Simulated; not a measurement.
# S8CuFeCr4, a composed functional: a self-consistent calculation at fixed positions

Program: an electronic-structure code (development build), plane waves with its own PAW datasets. The cell is strained, with displaced atoms. It was generated, and needn't be a real material.

## Input

Lengths are in Å, energies in eV and positions fractional. Keys for the starting density, mixing and convergence are left out.

```yaml
crystal:
  lattice:
    - [-0.17192, 5.031974, 5.209361]
    - [4.815957, -0.031062, 5.068503]
    - [4.868502, 4.943661, -0.083607]
  atoms:
    - { symbol: S, position: [0.614599, 0.615113, 0.617049] }
    - { symbol: S, position: [0.155572, 0.61572, 0.610407] }
    - { symbol: S, position: [0.618069, 0.613707, 0.154182] }
    - { symbol: S, position: [0.614561, 0.157381, 0.616676] }
    - { symbol: S, position: [0.129354, 0.131474, 0.135368] }
    - { symbol: S, position: [0.603189, 0.134968, 0.129548] }
    - { symbol: S, position: [0.127974, 0.13063, 0.609132] }
    - { symbol: S, position: [0.140361, 0.601901, 0.128394] }
    - { symbol: Cu, position: [0.743527, 0.745619, 0.750248] }
    - { symbol: Fe, position: [0.001239, 0.999307, 0.985917] }
    - { symbol: Cr, position: [0.377866, 0.370731, 0.376553] }
    - { symbol: Cr, position: [0.869979, 0.378717, 0.377563] }
    - { symbol: Cr, position: [0.373924, 0.37879, 0.87385] }
    - { symbol: Cr, position: [0.369971, 0.87459, 0.377919] }
kpoints:
  mp_grid: { grid: [3, 3, 3], shift: [0.5, 0.5, 0.0] }
magnetization:
  spin_polarized: false
scf:
  occupations: { method: fermi_dirac, width: 0.0101 }
  lower_state_search: "off"
hamiltonian:
  pseudopotentials: { kind: paw }
  xc: { exchange: { slater: 0.37, pbe: 0.63 }, correlation: pbe }
basis:
  ecutwfc: 420
```

## Result

- Free energy: -31501.6480 eV per cell, -2250.1177 eV per atom (its zero depends on the PAW datasets)
- Energy extrapolated to zero smearing: -31501.6423 eV per cell
- Valence electrons: 139
- k-points at the start of the run: 14
- Spin: not polarised

Electrons near each atom are the smooth valence density's integral over a sphere (radii in Å: S 1.32, Cu 1.40, Fe 1.40, Cr 1.40). The spheres may overlap, only waves up to 11 Å⁻¹ are summed, and the values aren't ionic charges.

| Atom | Electrons |
|---|---|
| S 1 | 5.38 |
| S 2 | 5.33 |
| S 3 | 5.33 |
| S 4 | 5.34 |
| S 5 | 5.32 |
| S 6 | 5.31 |
| S 7 | 5.39 |
| S 8 | 5.36 |
| Cu 9 | 18.56 |
| Fe 10 | 15.69 |
| Cr 11 | 13.39 |
| Cr 12 | 13.35 |
| Cr 13 | 13.39 |
| Cr 14 | 13.35 |

Long-wave Fourier components of the smooth valence density, as its integral over the cell times exp(-iG·r), in electrons:

| h k l | d, Å | Re | Im |
|---|---|---|---|
| 1 0 0 | 5.967 | -6.10 | -2.15 |
| 0 0 1 | 5.827 | -5.51 | -0.15 |
| 0 1 0 | 5.752 | -5.97 | -1.87 |
| 1 1 1 | 5.700 | -3.97 | 3.20 |
| 1 1 0 | 5.177 | -1.21 | -1.24 |
| 1 0 1 | 5.002 | -2.26 | 0.44 |
| 0 1 1 | 4.924 | -2.64 | 0.83 |
| 1 0 -1 | 3.649 | 28.3 | -0.63 |
| 2 1 1 | 3.616 | 28.1 | 2.65 |
| 0 1 -1 | 3.579 | 28.1 | -0.40 |
| 1 -1 0 | 3.551 | 28.2 | -0.88 |
| 1 2 1 | 3.491 | 27.8 | 1.63 |
| 1 1 2 | 3.468 | 27.6 | 3.38 |
| 2 1 0 | 3.153 | 26.5 | -28.9 |

This state isn't known to be the ground state.
